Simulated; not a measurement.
# Pd4Lu4Pb2, PBE: a self-consistent calculation at fixed positions

Program: an electronic-structure code (development build), plane waves with its own PAW datasets. The cell is a slab in vacuum. It was generated, and needn't be a real material.

## Input

Lengths are in Å, energies in eV and positions fractional. Keys for the starting density, mixing and convergence are left out.

```yaml
crystal:
  lattice:
    - [7.474468, 0.0, 0.0]
    - [-0.264576, -7.776594, 0.0]
    - [0.0, 0.0, 19.0643356]
  atoms:
    - { symbol: Pd, position: [0.860869, 0.395641, 0.54749736] }
    - { symbol: Pd, position: [0.378465, 0.129171, 0.53248307] }
    - { symbol: Pd, position: [0.11931, 0.648712, 0.54911324] }
    - { symbol: Pd, position: [0.60705, 0.887221, 0.55414129] }
    - { symbol: Lu, position: [0.658668, 0.18445, 0.45641043] }
    - { symbol: Lu, position: [0.159664, 0.333456, 0.44585871] }
    - { symbol: Lu, position: [0.344409, 0.841876, 0.44844155] }
    - { symbol: Lu, position: [0.828876, 0.676626, 0.4497836] }
    - { symbol: Pb, position: [0.990589, 0.032215, 0.54594209] }
    - { symbol: Pb, position: [0.501493, 0.506193, 0.54094755] }
kpoints:
  mp_grid: { grid: [3, 3, 1], shift: [0.5, 0.0, 0.0] }
magnetization:
  spin_polarized: false
scf:
  occupations: { method: fermi_dirac }
  lower_state_search: "off"
hamiltonian:
  pseudopotentials: { kind: paw }
  xc: pbe
efield:
  axis: 3
  dipole_correction: true
basis:
  ecutwfc: 420
```

## Result

- Free energy: -110631.9500 eV per cell, -11063.1950 eV per atom (its zero depends on the PAW datasets)
- Energy extrapolated to zero smearing: -110631.8086 eV per cell
- Valence electrons: 200
- k-points at the start of the run: 5
- Spin: not polarised

Electrons near each atom are the smooth valence density's integral over a sphere (radii in Å: Pd 1.40, Lu 1.40, Pb 1.40). The spheres may overlap, only waves up to 11 Å⁻¹ are summed, and the values aren't ionic charges.

| Atom | Electrons |
|---|---|
| Pd 1 | 17.24 |
| Pd 2 | 17.37 |
| Pd 3 | 17.14 |
| Pd 4 | 17.19 |
| Lu 5 | 22.85 |
| Lu 6 | 22.69 |
| Lu 7 | 22.75 |
| Lu 8 | 22.69 |
| Pb 9 | 11.99 |
| Pb 10 | 12.03 |

Long-wave Fourier components of the smooth valence density, as its integral over the cell times exp(-iG·r), in electrons:

| h k l | d, Å | Re | Im |
|---|---|---|---|
| 0 0 1 | 19.064 | -189 | -2.74 |
| 0 0 2 | 9.532 | 157 | 4.83 |
| 0 1 0 | 7.777 | 0.79 | -1.15 |
| 1 0 0 | 7.470 | -4.29 | 2.26 |
| 0 1 1 | 7.201 | -2.42 | 2.17 |
| 0 1 -1 | 7.201 | 0.53 | 1.20 |
| 1 0 1 | 6.955 | 1.85 | -1.81 |
| 1 0 -1 | 6.955 | 7.16 | -2.56 |
| 0 0 3 | 6.355 | -111 | -6.10 |
| 0 1 2 | 6.026 | 3.97 | -3.88 |
| 0 1 -2 | 6.026 | -1.22 | -2.39 |
| 1 0 2 | 5.880 | -0.57 | 1.23 |
| 1 0 -2 | 5.880 | -9.57 | 2.71 |
| 1 -1 0 | 5.481 | -32.1 | -4.95 |

This state isn't known to be the ground state.
